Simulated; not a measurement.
# B2Pb6, r2SCAN: a self-consistent calculation at fixed positions

Program: an electronic-structure code (development build), plane waves with its own PAW datasets. The cell is a known structure type with other elements put in, at an estimated volume. It was generated, and needn't be a real material.

## Input

Lengths are in Å, energies in eV and positions fractional. Keys for the starting density, mixing and convergence are left out.

```yaml
crystal:
  lattice:
    - [3.704022, 0.0, 0.0]
    - [1.852011, -5.96809, 0.0]
    - [0.0, 0.0, -9.30235]
  atoms:
    - { symbol: B, position: [0.744, 0.512, 0.75] }
    - { symbol: B, position: [0.256, 0.488, 0.25] }
    - { symbol: Pb, position: [0.4262, 0.1476, 0.75] }
    - { symbol: Pb, position: [0.5738, 0.8524, 0.25] }
    - { symbol: Pb, position: [0.1345, 0.731, 0.938] }
    - { symbol: Pb, position: [0.8655, 0.269, 0.438] }
    - { symbol: Pb, position: [0.8655, 0.269, 0.062] }
    - { symbol: Pb, position: [0.1345, 0.731, 0.562] }
kpoints:
  mp_grid: { grid: [5, 3, 2], shift: [0.0, 0.5, 0.5] }
magnetization:
  spin_polarized: false
scf:
  occupations: { method: fermi_dirac }
  lower_state_search: "off"
hamiltonian:
  pseudopotentials: { kind: paw }
  xc: r2scan
basis:
  ecutwfc: 500
```

## Result

- Free energy: -71832.2471 eV per cell, -8979.0309 eV per atom (its zero depends on the PAW datasets)
- Energy extrapolated to zero smearing: -71832.1833 eV per cell
- Valence electrons: 90
- k-points at the start of the run: 8
- Spin: not polarised

Electrons near each atom are the smooth valence density's integral over a sphere (radii in Å: B 1.15, Pb 1.40). The spheres may overlap, only waves up to 11 Å⁻¹ are summed, and the values aren't ionic charges.

| Atom | Electrons |
|---|---|
| B 1 | 2.20 |
| B 2 | 2.20 |
| Pb 3 | 11.95 |
| Pb 4 | 11.95 |
| Pb 5 | 11.95 |
| Pb 6 | 11.95 |
| Pb 7 | 11.95 |
| Pb 8 | 11.95 |

Long-wave Fourier components of the smooth valence density, as its integral over the cell times exp(-iG·r), in electrons:

| h k l | d, Å | Re | Im |
|---|---|---|---|
| 0 1 0 | 5.968 | 3.49 | 0.00 |
| 0 1 1 | 5.023 | 0.66 | 0.00 |
| 0 1 -1 | 5.023 | -0.66 | 0.00 |
| 0 0 2 | 4.651 | 4.51 | 0.00 |
| 0 1 2 | 3.669 | -10.3 | 0.00 |
| 0 1 -2 | 3.669 | -10.3 | 0.00 |
| 1 0 0 | 3.538 | 7.41 | 0.00 |
| 1 1 0 | 3.538 | 7.39 | 0.00 |
| 1 0 1 | 3.307 | 13.6 | 0.00 |
| 1 0 -1 | 3.307 | -13.6 | 0.00 |
| 1 1 1 | 3.307 | -13.6 | 0.00 |
| 1 1 -1 | 3.307 | 13.6 | 0.00 |
| 0 2 0 | 2.984 | -30.5 | 0.00 |
| 0 2 1 | 2.841 | 16.4 | 0.00 |

This state isn't known to be the ground state.
